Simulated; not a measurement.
# VO, RPBE +U: a self-consistent calculation at fixed positions

Program: an electronic-structure code (development build), plane waves with its own PAW datasets. The cell is a known structure type with other elements put in, at an estimated volume. It was generated, and needn't be a real material.

## Input

Lengths are in Å, energies in eV and positions fractional. Keys for the starting density, mixing and convergence are left out.

```yaml
crystal:
  lattice:
    - [0.0, 2.016246, 2.016246]
    - [2.016246, 0.0, 2.016246]
    - [2.016246, 2.016246, 0.0]
  atoms:
    - { symbol: V, position: [0.5, 0.5, 0.5] }
    - { symbol: O, position: [0.0, 0.0, 0.0] }
kpoints:
  mp_grid: { grid: [8, 8, 8], shift: [0.0, 0.0, 0.0] }
magnetization:
  spin_polarized: false
scf:
  occupations: { method: fermi_dirac }
  lower_state_search: "off"
hamiltonian:
  pseudopotentials: { kind: paw }
  xc: rpbe
  hubbard:
    projectors: all-electron-ortho-atomic
    sites:
      - { species: V, l: d, u_eff: 1.12 }
      - { species: O, l: p, u_eff: 1.42 }
basis:
  ecutwfc: 420
```

## Result

- Free energy: -3484.2087 eV per cell, -1742.1043 eV per atom (its zero depends on the PAW datasets)
- Energy extrapolated to zero smearing: -3484.1774 eV per cell
- Valence electrons: 19
- k-points at the start of the run: 29
- Spin: not polarised

Electrons near each atom are the smooth valence density's integral over a sphere (radii in Å: V 1.40, O 0.95). The spheres may overlap, only waves up to 11 Å⁻¹ are summed, and the values aren't ionic charges.

| Atom | Electrons |
|---|---|
| V 1 | 13.26 |
| O 2 | 5.94 |

Eigenvalues of the Hubbard occupation matrices (for one spin):

- V 1 3d: 0.18 0.18 0.52 0.52 0.52
- O 2 2p: 0.84 0.84 0.84

Long-wave Fourier components of the smooth valence density, as its integral over the cell times exp(-iG·r), in electrons:

| h k l | d, Å | Re | Im |
|---|---|---|---|
| 0 0 1 | 2.328 | -3.16 | 0.00 |
| 0 1 0 | 2.328 | -3.16 | 0.00 |
| 1 0 0 | 2.328 | -3.16 | 0.00 |
| 1 1 1 | 2.328 | -3.16 | 0.00 |
| 0 1 1 | 2.016 | 8.87 | 0.00 |
| 1 0 1 | 2.016 | 8.87 | 0.00 |
| 1 1 0 | 2.016 | 8.87 | 0.00 |
| 0 1 -1 | 1.426 | 5.06 | 0.00 |
| 1 0 -1 | 1.426 | 5.06 | 0.00 |
| 1 1 2 | 1.426 | 5.06 | 0.00 |
| 1 2 1 | 1.426 | 5.06 | 0.00 |
| 1 -1 0 | 1.426 | 5.06 | 0.00 |
| 2 1 1 | 1.426 | 5.06 | 0.00 |
| 0 1 2 | 1.216 | -1.28 | 0.00 |

This state isn't known to be the ground state.
